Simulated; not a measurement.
# HoS2Rb, PBE +U: a self-consistent calculation at fixed positions

Program: an electronic-structure code (development build), plane waves with its own PAW datasets. The cell is strained, with displaced atoms. It was generated, and needn't be a real material.

## Input

Lengths are in Å, energies in eV and positions fractional. Keys for the starting density, mixing and convergence are left out.

```yaml
crystal:
  lattice:
    - [2.002178, 3.51033, -0.013009]
    - [-2.034004, 3.528705, -0.013075]
    - [0.010733, -2.374751, 7.619574]
  atoms:
    - { symbol: Ho, position: [0.497524, 0.434772, 0.495974] }
    - { symbol: S, position: [0.258935, 0.210537, 0.68718] }
    - { symbol: S, position: [0.754906, 0.774791, 0.281009] }
    - { symbol: Rb, position: [0.089294, 0.930734, 0.010196] }
kpoints:
  mp_grid: { grid: [5, 5, 3], shift: [0.5, 0.0, 0.0] }
magnetization:
  spin_polarized: true
scf:
  occupations: { method: fermi_dirac }
hamiltonian:
  pseudopotentials: { kind: paw }
  xc: pbe
  hubbard:
    projectors: all-electron-ortho-atomic
    sites: [{ species: Ho, l: f, u_eff: 2.25 }]
basis:
  ecutwfc: 420
```

## Result

- Free energy: -16397.2770 eV per cell, -4099.3193 eV per atom (its zero depends on the PAW datasets)
- Energy extrapolated to zero smearing: -16397.2760 eV per cell
- Valence electrons: 42
- k-points at the start of the run: 38
- Spin: collinear
- Total spin moment of the cell: about 4.0 μB

Electrons near each atom are the smooth valence density's integral over a sphere (radii in Å: Ho 1.40, S 1.32, Rb 1.40). The spheres may overlap, only waves up to 11 Å⁻¹ are summed, and the values aren't ionic charges. The spin moments are the program's own, from other spheres that don't overlap.

| Atom | Electrons | Spin moment, μB |
|---|---|---|
| Ho 1 | 18.75 | 3.90 |
| S 2 | 5.40 | 0.01 |
| S 3 | 5.39 | 0.01 |
| Rb 4 | 7.51 | 0.00 |

Eigenvalues of the Hubbard occupation matrices (spin up; spin down):

- Ho 1 4f: 1.00 1.00 1.00 1.00 1.00 1.00 1.00; 0.00 0.03 0.04 0.05 1.00 1.00 1.00

Long-wave Fourier components of the smooth valence density, as its integral over the cell times exp(-iG·r), in electrons:

| h k l | d, Å | Re | Im |
|---|---|---|---|
| 0 0 1 | 7.611 | -14.6 | -1.31 |
| 0 0 2 | 3.805 | 14.5 | -1.14 |
| 1 1 -1 | 3.482 | -7.81 | -6.11 |
| 0 1 0 | 3.472 | -7.56 | -3.69 |
| 1 0 0 | 3.446 | -10.5 | -2.83 |
| 0 1 -1 | 3.363 | 11.1 | 8.08 |
| 1 1 0 | 3.356 | 11.5 | 5.36 |
| 1 0 -1 | 3.339 | 12.5 | -1.53 |
| 1 1 -2 | 3.006 | 21.6 | 3.90 |
| 0 1 1 | 2.988 | 20.7 | 7.83 |
| 1 0 1 | 2.971 | 21.8 | -1.56 |
| 0 1 -2 | 2.790 | -6.95 | -2.80 |
| 1 1 1 | 2.778 | -5.58 | -6.04 |
| 1 0 -2 | 2.777 | -6.72 | -1.79 |

This state isn't known to be the ground state. An open f shell has many self-consistent states, and a run often ends in a higher one.
